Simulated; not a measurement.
# HfClO, a composed functional: a self-consistent calculation at fixed positions

Program: an electronic-structure code (development build), plane waves with its own PAW datasets. The system is an isolated atom, molecule or cluster in a periodic box.

## Input

Lengths are in Å, energies in eV and positions fractional. Keys for the starting density, mixing and convergence are left out.

```yaml
crystal:
  lattice:
    - [11.311707, 0.0, 0.0]
    - [0.0, 8.674296, 0.0]
    - [0.0, 0.0, 8.877453]
  atoms:
    - { symbol: Hf, position: [0.506679667, 0.570345894, 0.419821617] }
    - { symbol: Cl, position: [0.670523037, 0.429654106, 0.580178383] }
    - { symbol: O, position: [0.329476963, 0.520096156, 0.519113439] }
kpoints:
  mp_grid: { grid: [1, 1, 1], shift: [0.0, 0.0, 0.0] }
magnetization:
  spin_polarized: false
scf:
  occupations: { method: fermi_dirac, width: 0.0519 }
  lower_state_search: "off"
hamiltonian:
  pseudopotentials: { kind: paw }
  xc: { exchange: r2scan, correlation: pbe }
basis:
  ecutwfc: 500
```

## Result

- Free energy: -17378.8224 eV per cell, -5792.9408 eV per atom (its zero depends on the PAW datasets)
- Energy extrapolated to zero smearing: -17378.7865 eV per cell
- Valence electrons: 39
- k-points at the start of the run: 1
- Spin: not polarised

Electrons near each atom are the smooth valence density's integral over a sphere (radii in Å: Hf 1.40, Cl 1.28, O 0.95). The spheres may overlap, only waves up to 11 Å⁻¹ are summed, and the values aren't ionic charges.

| Atom | Electrons |
|---|---|
| Hf 1 | 23.49 |
| Cl 2 | 6.16 |
| O 3 | 5.38 |

Long-wave Fourier components of the smooth valence density, as its integral over the cell times exp(-iG·r), in electrons:

| h k l | d, Å | Re | Im |
|---|---|---|---|
| 1 0 0 | 11.312 | -30.7 | 1.50 |
| 0 0 1 | 8.877 | -33.0 | -7.48 |
| 0 1 0 | 8.674 | -33.8 | 8.06 |
| 1 0 1 | 6.984 | 24.3 | 8.80 |
| 1 0 -1 | 6.984 | 27.4 | -9.68 |
| 1 1 0 | 6.883 | 29.1 | -9.48 |
| 1 -1 0 | 6.883 | 23.9 | 8.24 |
| 0 1 1 | 6.204 | 34.5 | -0.45 |
| 0 1 -1 | 6.204 | 23.0 | -13.4 |
| 2 0 0 | 5.656 | 15.8 | -1.94 |
| 1 1 1 | 5.440 | -28.4 | 0.60 |
| 1 1 -1 | 5.440 | -20.8 | 14.0 |
| 1 -1 1 | 5.440 | -14.0 | -17.1 |
| 1 -1 -1 | 5.440 | -26.5 | 1.55 |

This state isn't known to be the ground state.
